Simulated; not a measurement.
# Pr2Ag2H4, PBE: a self-consistent calculation at fixed positions

Program: an electronic-structure code (development build), plane waves with its own PAW datasets. The cell is a known structure type with other elements put in, then strained and with its atoms displaced. It was generated, and needn't be a real material.

## Input

Lengths are in Å, energies in eV and positions fractional. Keys for the starting density, mixing and convergence are left out.

```yaml
crystal:
  lattice:
    - [3.450598, -0.00042, 0.00759]
    - [-1.725663, 2.966748, 0.008749]
    - [0.026848, 0.051234, 12.228515]
  atoms:
    - { symbol: Pr, position: [0.952359, 0.96709, 0.012573] }
    - { symbol: Pr, position: [0.023091, 0.041996, 0.520443] }
    - { symbol: Ag, position: [0.354061, 0.651466, 0.261548] }
    - { symbol: Ag, position: [0.710586, 0.298121, 0.74852] }
    - { symbol: H, position: [0.310349, 0.658958, 0.08884] }
    - { symbol: H, position: [0.698479, 0.386063, 0.57111] }
    - { symbol: H, position: [0.326664, 0.61087, 0.417487] }
    - { symbol: H, position: [0.653979, 0.316645, 0.915855] }
kpoints:
  mp_grid: { grid: [6, 6, 2], shift: [0.0, 0.5, 0.0] }
magnetization:
  spin_polarized: false
scf:
  occupations: { method: fermi_dirac }
  lower_state_search: "off"
hamiltonian:
  pseudopotentials: { kind: paw }
  xc: pbe
basis:
  ecutwfc: 420
```

## Result

- Free energy: -29113.5920 eV per cell, -3639.1990 eV per atom (its zero depends on the PAW datasets)
- Energy extrapolated to zero smearing: -29113.2077 eV per cell
- Valence electrons: 68
- k-points at the start of the run: 36
- Spin: not polarised

Electrons near each atom are the smooth valence density's integral over a sphere (radii in Å: Pr 1.40, Ag 1.40, H 0.66). The spheres may overlap, only waves up to 11 Å⁻¹ are summed, and the values aren't ionic charges.

| Atom | Electrons |
|---|---|
| Pr 1 | 10.53 |
| Pr 2 | 10.59 |
| Ag 3 | 17.91 |
| Ag 4 | 17.90 |
| H 5 | 0.70 |
| H 6 | 0.75 |
| H 7 | 0.68 |
| H 8 | 0.67 |

Long-wave Fourier components of the smooth valence density, as its integral over the cell times exp(-iG·r), in electrons:

| h k l | d, Å | Re | Im |
|---|---|---|---|
| 0 0 1 | 12.228 | -1.51 | 0.57 |
| 0 0 2 | 6.114 | -11.9 | -2.07 |
| 0 0 3 | 4.076 | 3.76 | 0.75 |
| 0 0 4 | 3.057 | 34.4 | -7.86 |
| 1 -1 0 | 2.983 | -4.77 | 6.60 |
| 1 0 0 | 2.982 | -1.34 | 3.02 |
| 0 1 0 | 2.966 | -2.27 | -2.14 |
| 1 0 1 | 2.903 | -22.4 | 7.48 |
| 1 -1 -1 | 2.898 | -19.2 | 5.71 |
| 1 -1 1 | 2.898 | 19.4 | -7.59 |
| 1 0 -1 | 2.892 | 22.9 | -1.98 |
| 0 1 1 | 2.888 | 24.0 | 5.61 |
| 0 1 -1 | 2.877 | -21.9 | -1.97 |
| 1 0 2 | 2.689 | 19.7 | -4.36 |

This state isn't known to be the ground state.
